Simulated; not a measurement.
# Ag2Pb4, a composed functional: a self-consistent calculation at fixed positions

Program: an electronic-structure code (development build), plane waves with its own PAW datasets. The cell is a known structure type with other elements put in, at an estimated volume, with no exact symmetry. It was generated, and needn't be a real material.

## Input

Lengths are in Å, energies in eV and positions fractional. Keys for the starting density, mixing and convergence are left out.

```yaml
crystal:
  lattice:
    - [-0.00107747, -0.00080138, 5.92853281]
    - [3.63383539, -3.63389221, 2.96409746]
    - [3.63417129, 3.63315063, -2.96541813]
  atoms:
    - { symbol: Ag, position: [0.250702, 0.986713, 0.992678] }
    - { symbol: Ag, position: [0.767548, 0.006227, 0.010259] }
    - { symbol: Pb, position: [0.656037, 0.506875, 0.806573] }
    - { symbol: Pb, position: [0.150914, 0.192843, 0.511538] }
    - { symbol: Pb, position: [0.347451, 0.498471, 0.185555] }
    - { symbol: Pb, position: [0.861263, 0.797838, 0.513218] }
kpoints:
  mp_grid: { grid: [4, 4, 4], shift: [0.0, 0.5, 0.5] }
magnetization:
  spin_polarized: false
scf:
  occupations: { method: cold, width: 0.0108 }
  lower_state_search: "off"
hamiltonian:
  pseudopotentials: { kind: paw }
  xc: { exchange: r2scan, correlation: pbe }
basis:
  ecutwfc: 500
```

## Result

- Free energy: -62882.9819 eV per cell, -10480.4970 eV per atom (its zero depends on the PAW datasets)
- Energy extrapolated to zero smearing: -62882.9819 eV per cell
- Valence electrons: 94
- k-points at the start of the run: 32
- Spin: not polarised

Electrons near each atom are the smooth valence density's integral over a sphere (radii in Å: Ag 1.40, Pb 1.40). The spheres may overlap, only waves up to 11 Å⁻¹ are summed, and the values aren't ionic charges.

| Atom | Electrons |
|---|---|
| Ag 1 | 18.05 |
| Ag 2 | 18.04 |
| Pb 3 | 11.96 |
| Pb 4 | 11.97 |
| Pb 5 | 11.96 |
| Pb 6 | 11.97 |

Long-wave Fourier components of the smooth valence density, as its integral over the cell times exp(-iG·r), in electrons:

| h k l | d, Å | Re | Im |
|---|---|---|---|
| 0 1 0 | 5.139 | 17.8 | 1.30 |
| 0 0 1 | 5.138 | 18.9 | 1.61 |
| 1 0 -1 | 4.595 | -1.19 | -0.90 |
| 1 1 -1 | 4.594 | 1.33 | 1.37 |
| 1 1 0 | 4.593 | 3.51 | -0.33 |
| 1 0 0 | 4.593 | 2.65 | -0.45 |
| 0 1 1 | 3.634 | 15.5 | 0.61 |
| 0 1 -1 | 3.633 | 16.7 | 0.54 |
| 2 1 -1 | 2.964 | 4.67 | 1.59 |
| 1 -1 -1 | 2.850 | -22.5 | 0.11 |
| 1 0 -2 | 2.850 | 20.9 | 0.21 |
| 1 1 -2 | 2.850 | -21.4 | -0.08 |
| 1 2 -1 | 2.850 | 25.0 | 0.75 |
| 1 2 0 | 2.850 | -16.8 | -0.01 |

This state isn't known to be the ground state.
